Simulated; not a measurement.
# Se3, PBEsol: a self-consistent calculation at fixed positions

Program: an electronic-structure code (development build), plane waves with its own PAW datasets. The cell is a known structure type with other elements put in, then strained and with its atoms displaced. It was generated, and needn't be a real material.

## Input

Lengths are in Å, energies in eV and positions fractional. Keys for the starting density, mixing and convergence are left out.

```yaml
crystal:
  lattice:
    - [4.11069, -0.009111, -0.038093]
    - [-2.063235, 3.564348, 0.044655]
    - [-0.050617, 0.039291, 5.442909]
  atoms:
    - { symbol: Se, position: [0.770043, 0.044691, 0.326819] }
    - { symbol: Se, position: [0.037746, 0.74504, 0.671416] }
    - { symbol: Se, position: [0.26913, 0.281099, 0.97945] }
kpoints:
  mp_grid: { grid: [5, 5, 4], shift: [0.0, 0.5, 0.5] }
magnetization:
  spin_polarized: false
scf:
  occupations: { method: fermi_dirac }
  lower_state_search: "off"
hamiltonian:
  pseudopotentials: { kind: paw }
  xc: pbesol
basis:
  ecutwfc: 420
```

## Result

- Free energy: -16272.2218 eV per cell, -5424.0739 eV per atom (its zero depends on the PAW datasets)
- Energy extrapolated to zero smearing: -16272.2181 eV per cell
- Valence electrons: 48
- k-points at the start of the run: 50
- Spin: not polarised

Electrons near each atom are the smooth valence density's integral over a sphere (radii in Å: Se 1.40). The spheres may overlap, only waves up to 11 Å⁻¹ are summed, and the values aren't ionic charges.

| Atom | Electrons |
|---|---|
| Se 1 | 14.68 |
| Se 2 | 14.68 |
| Se 3 | 14.71 |

Long-wave Fourier components of the smooth valence density, as its integral over the cell times exp(-iG·r), in electrons:

| h k l | d, Å | Re | Im |
|---|---|---|---|
| 0 0 1 | 5.442 | 0.73 | 1.69 |
| 1 -1 0 | 3.566 | 6.84 | 1.18 |
| 0 1 0 | 3.559 | 8.71 | -3.06 |
| 1 0 0 | 3.553 | 11.6 | -2.76 |
| 1 -1 -1 | 3.015 | -5.71 | 0.43 |
| 0 1 1 | 2.999 | -17.5 | -23.9 |
| 1 0 -1 | 2.987 | -19.9 | -22.1 |
| 1 0 1 | 2.963 | 6.14 | -6.41 |
| 0 1 -1 | 2.959 | 4.00 | -4.41 |
| 1 -1 1 | 2.951 | 30.9 | 1.09 |
| 0 0 2 | 2.721 | -1.57 | 2.47 |
| 1 -1 -2 | 2.188 | 24.1 | -2.62 |
| 0 1 2 | 2.177 | 5.07 | -5.01 |
| 1 0 -2 | 2.170 | 0.34 | -5.66 |

This state isn't known to be the ground state.
